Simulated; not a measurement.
# NH3, PBE: a self-consistent calculation at fixed positions

Program: an electronic-structure code (development build), plane waves with its own PAW datasets. The system is an isolated atom, molecule or cluster in a periodic box.

## Input

Lengths are in Å, energies in eV and positions fractional. Keys for the starting density, mixing and convergence are left out.

```yaml
crystal:
  lattice:
    - [10.438714, 0.0, 0.0]
    - [0.0, 10.474083, 0.0]
    - [0.0, 0.0, 9.771037]
  atoms:
    - { symbol: "N", position: [0.473275385, 0.524031547, 0.460074224], spin: 1.0 }
    - { symbol: H, position: [0.440771648, 0.566354967, 0.539925776], spin: 0.0 }
    - { symbol: H, position: [0.432489422, 0.433645033, 0.46455884], spin: 0.0 }
    - { symbol: H, position: [0.567510578, 0.522937477, 0.473814274], spin: 0.0 }
kpoints:
  mp_grid: { grid: [1, 1, 1], shift: [0.0, 0.0, 0.0] }
magnetization:
  spin_polarized: true
scf:
  occupations: { method: fermi_dirac, width: 0.0433 }
hamiltonian:
  pseudopotentials: { kind: paw }
  xc: pbe
basis:
  ecutwfc: 420
total_charge: 1
```

## Result

- Free energy: -423.5821 eV per cell, -105.8955 eV per atom (its zero depends on the PAW datasets)
- Energy extrapolated to zero smearing: -423.5821 eV per cell
- Valence electrons: 7
- k-points at the start of the run: 1
- Spin: collinear
- Total spin moment of the cell: about 1.0 μB

Electrons near each atom are the smooth valence density's integral over a sphere (radii in Å: N 1.02, H 0.66). The spheres may overlap, only waves up to 11 Å⁻¹ are summed, and the values aren't ionic charges. The spin moments are the program's own, from other spheres that don't overlap.

| Atom | Electrons | Spin moment, μB |
|---|---|---|
| N 1 | 5.21 | 0.23 |
| H 2 | 1.05 | 0.00 |
| H 3 | 0.87 | 0.00 |
| H 4 | 0.96 | 0.00 |

Long-wave Fourier components of the smooth valence density, as its integral over the cell times exp(-iG·r), in electrons:

| h k l | d, Å | Re | Im |
|---|---|---|---|
| 0 1 0 | 10.474 | -6.62 | 0.81 |
| 1 0 0 | 10.439 | -6.56 | -1.04 |
| 0 0 1 | 9.771 | -6.57 | -1.26 |
| 1 1 0 | 7.394 | 6.29 | 0.19 |
| 1 -1 0 | 7.394 | 6.14 | 1.73 |
| 0 1 1 | 7.145 | 6.27 | 0.44 |
| 0 1 -1 | 7.145 | 6.16 | -1.97 |
| 1 0 1 | 7.133 | 6.02 | 2.16 |
| 1 0 -1 | 7.133 | 6.31 | -0.22 |
| 1 1 1 | 5.896 | -5.83 | -1.29 |
| 1 1 -1 | 5.896 | -5.98 | 0.94 |
| 1 -1 1 | 5.896 | -5.58 | -2.79 |
| 1 -1 -1 | 5.896 | -5.96 | -0.47 |
| 0 2 0 | 5.237 | 5.61 | -1.44 |

This state isn't known to be the ground state.
